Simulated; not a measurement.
# Ba, PBE: a self-consistent calculation at fixed positions

Program: an electronic-structure code (development build), plane waves with its own PAW datasets. The system is an isolated atom, molecule or cluster in a periodic box.

## Input

Lengths are in Å, energies in eV and positions fractional. Keys for the starting density, mixing and convergence are left out.

```yaml
crystal:
  lattice:
    - [10.024247, 0.0, 0.0]
    - [0.0, 8.511888, 0.0]
    - [0.0, 0.0, 11.935477]
  atoms:
    - { symbol: Ba, position: [0.923654, 0.212342, 0.775138] }
kpoints:
  mp_grid: { grid: [1, 1, 1], shift: [0.0, 0.0, 0.0] }
magnetization:
  spin_polarized: false
scf:
  occupations: { method: fermi_dirac, width: 0.137 }
  lower_state_search: "off"
hamiltonian:
  pseudopotentials: { kind: paw }
  xc: pbe
basis:
  ecutwfc: 420
```

## Result

- Free energy: -5947.8407 eV per cell, -5947.8407 eV per atom (its zero depends on the PAW datasets)
- Energy extrapolated to zero smearing: -5947.8047 eV per cell
- Valence electrons: 10
- k-points at the start of the run: 1
- Spin: not polarised

Electrons near each atom are the smooth valence density's integral over a sphere (radii in Å: Ba 1.40). The spheres may overlap, only waves up to 11 Å⁻¹ are summed, and the values aren't ionic charges.

| Atom | Electrons |
|---|---|
| Ba 1 | 7.20 |

Long-wave Fourier components of the smooth valence density, as its integral over the cell times exp(-iG·r), in electrons:

| h k l | d, Å | Re | Im |
|---|---|---|---|
| 0 0 1 | 11.935 | 1.42 | 8.93 |
| 1 0 0 | 10.024 | 7.68 | 4.00 |
| 0 1 0 | 8.512 | 1.91 | -7.91 |
| 1 0 1 | 7.676 | -2.51 | 7.52 |
| 1 0 -1 | 7.676 | 4.72 | -6.37 |
| 0 1 1 | 6.930 | 7.48 | 0.59 |
| 0 1 -1 | 6.930 | -6.93 | -2.88 |
| 1 1 0 | 6.488 | 4.76 | -5.47 |
| 1 -1 0 | 6.488 | -1.75 | 7.04 |
| 0 0 2 | 5.968 | -6.68 | 2.18 |
| 1 1 1 | 5.700 | 5.72 | 3.57 |
| 1 1 -1 | 5.700 | -4.33 | -5.17 |
| 1 -1 1 | 5.700 | -6.72 | -0.57 |
| 1 -1 -1 | 5.700 | 6.21 | 2.63 |

This state isn't known to be the ground state.
